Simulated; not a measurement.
# Co4Er6, r2SCAN: a self-consistent calculation at fixed positions

Program: an electronic-structure code (development build), plane waves with its own PAW datasets. The cell is a known structure type with other elements put in, at an estimated volume. It was generated, and needn't be a real material.

## Input

Lengths are in Å, energies in eV and positions fractional. Keys for the starting density, mixing and convergence are left out.

```yaml
crystal:
  lattice:
    - [3.819819, 6.616121, 0.0]
    - [-3.819819, 6.616121, 0.0]
    - [0.0, 0.0, 3.813514]
  atoms:
    - { symbol: Co, position: [0.0, 0.0, 0.0] }
    - { symbol: Co, position: [0.0, 0.0, 0.5] }
    - { symbol: Co, position: [0.3333, 0.3334, 0.25] }
    - { symbol: Co, position: [0.6666, 0.6667, 0.75] }
    - { symbol: Er, position: [0.3847, 0.7068, 0.25] }
    - { symbol: Er, position: [0.2932, 0.0915, 0.75] }
    - { symbol: Er, position: [0.9085, 0.3847, 0.25] }
    - { symbol: Er, position: [0.6153, 0.2932, 0.75] }
    - { symbol: Er, position: [0.7068, 0.9085, 0.25] }
    - { symbol: Er, position: [0.0915, 0.6153, 0.75] }
kpoints:
  mp_grid: { grid: [3, 3, 5], shift: [0.0, 0.0, 0.5] }
magnetization:
  spin_polarized: false
scf:
  occupations: { method: fermi_dirac, width: 0.0428 }
  lower_state_search: standard
hamiltonian:
  pseudopotentials: { kind: paw }
  xc: r2scan
basis:
  ecutwfc: 500
```

## Result

- Free energy: -93103.0338 eV per cell, -9310.3034 eV per atom (its zero depends on the PAW datasets)
- Energy extrapolated to zero smearing: -93102.6978 eV per cell
- Valence electrons: 200
- k-points at the start of the run: 15
- Spin: not polarised

Electrons near each atom are the smooth valence density's integral over a sphere (radii in Å: Co 1.39, Er 1.40). The spheres may overlap, only waves up to 11 Å⁻¹ are summed, and the values aren't ionic charges.

| Atom | Electrons |
|---|---|
| Co 1 | 17.97 |
| Co 2 | 17.97 |
| Co 3 | 16.73 |
| Co 4 | 16.73 |
| Er 5 | 20.13 |
| Er 6 | 20.13 |
| Er 7 | 20.13 |
| Er 8 | 20.13 |
| Er 9 | 20.13 |
| Er 10 | 20.13 |

Long-wave Fourier components of the smooth valence density, as its integral over the cell times exp(-iG·r), in electrons:

| h k l | d, Å | Re | Im |
|---|---|---|---|
| 1 1 0 | 6.616 | 8.82 | 0.00 |
| 1 0 0 | 6.616 | 8.81 | -0.01 |
| 0 1 0 | 6.616 | 8.81 | 0.01 |
| 2 1 0 | 3.820 | 18.8 | 0.01 |
| 1 2 0 | 3.820 | 18.8 | -0.01 |
| 1 -1 0 | 3.820 | 18.8 | 0.02 |
| 2 2 0 | 3.308 | 3.10 | 0.00 |
| 2 0 0 | 3.308 | 3.11 | -0.01 |
| 0 2 0 | 3.308 | 3.12 | 0.01 |
| 1 1 1 | 3.304 | -2.98 | 0.00 |
| 1 1 -1 | 3.304 | 2.98 | 0.00 |
| 0 1 1 | 3.304 | 2.99 | 0.01 |
| 0 1 -1 | 3.304 | -2.99 | -0.01 |
| 1 0 1 | 3.304 | 2.99 | -0.01 |

This state isn't known to be the ground state.
